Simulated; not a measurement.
# Zr2SeN2, PBE: a self-consistent calculation at fixed positions

Program: an electronic-structure code (development build), plane waves with its own PAW datasets. The cell is a known structure type with other elements put in, then strained and with its atoms displaced. It was generated, and needn't be a real material.

## Input

Lengths are in Å, energies in eV and positions fractional. Keys for the starting density, mixing and convergence are left out.

```yaml
crystal:
  lattice:
    - [1.884484, 3.078329, -0.038456]
    - [-1.900708, 3.087696, -0.022824]
    - [-0.027804, -0.062928, 6.35243]
  atoms:
    - { symbol: Zr, position: [0.661899, 0.647572, 0.296187] }
    - { symbol: Zr, position: [0.329902, 0.315362, 0.747205] }
    - { symbol: Se, position: [0.996427, 0.975425, 0.004412] }
    - { symbol: "N", position: [0.668448, 0.674933, 0.615103] }
    - { symbol: "N", position: [0.335089, 0.302309, 0.382725] }
kpoints:
  mp_grid: { grid: [6, 6, 3], shift: [0.0, 0.0, 0.5] }
magnetization:
  spin_polarized: false
scf:
  occupations: { method: fermi_dirac }
  lower_state_search: "off"
hamiltonian:
  pseudopotentials: { kind: paw }
  xc: pbe
basis:
  ecutwfc: 420
```

## Result

- Free energy: -14611.2541 eV per cell, -2922.2508 eV per atom (its zero depends on the PAW datasets)
- Energy extrapolated to zero smearing: -14611.2539 eV per cell
- Valence electrons: 50
- k-points at the start of the run: 56
- Spin: not polarised

Electrons near each atom are the smooth valence density's integral over a sphere (radii in Å: Zr 1.40, Se 1.40, N 1.02). The spheres may overlap, only waves up to 11 Å⁻¹ are summed, and the values aren't ionic charges.

| Atom | Electrons |
|---|---|
| Zr 1 | 10.36 |
| Zr 2 | 10.11 |
| Se 3 | 15.42 |
| N 4 | 4.93 |
| N 5 | 4.92 |

Long-wave Fourier components of the smooth valence density, as the integral over the cell of the density times exp(-iG·r), in electrons:

| h k l | d, Å | Re | Im |
|---|---|---|---|
| 0 0 1 | 6.351 | 4.47 | -0.05 |
| 0 1 0 | 3.233 | 2.03 | 0.81 |
| 1 0 0 | 3.218 | 1.31 | 0.14 |
| 0 0 2 | 3.176 | 0.58 | 2.65 |
| 1 1 0 | 3.083 | 0.68 | 0.85 |
| 1 0 -1 | 2.891 | 8.55 | -1.04 |
| 0 1 -1 | 2.885 | 8.22 | 0.11 |
| 0 1 1 | 2.878 | 18.8 | 0.99 |
| 1 0 1 | 2.850 | 19.4 | -1.17 |
| 1 1 -1 | 2.795 | 19.4 | 4.86 |
| 1 1 1 | 2.752 | 8.25 | 1.94 |
| 1 0 -2 | 2.281 | 9.86 | 2.57 |
| 0 1 -2 | 2.269 | 9.23 | 3.81 |
| 0 1 2 | 2.262 | 14.9 | 0.96 |

This state isn't known to be the ground state.
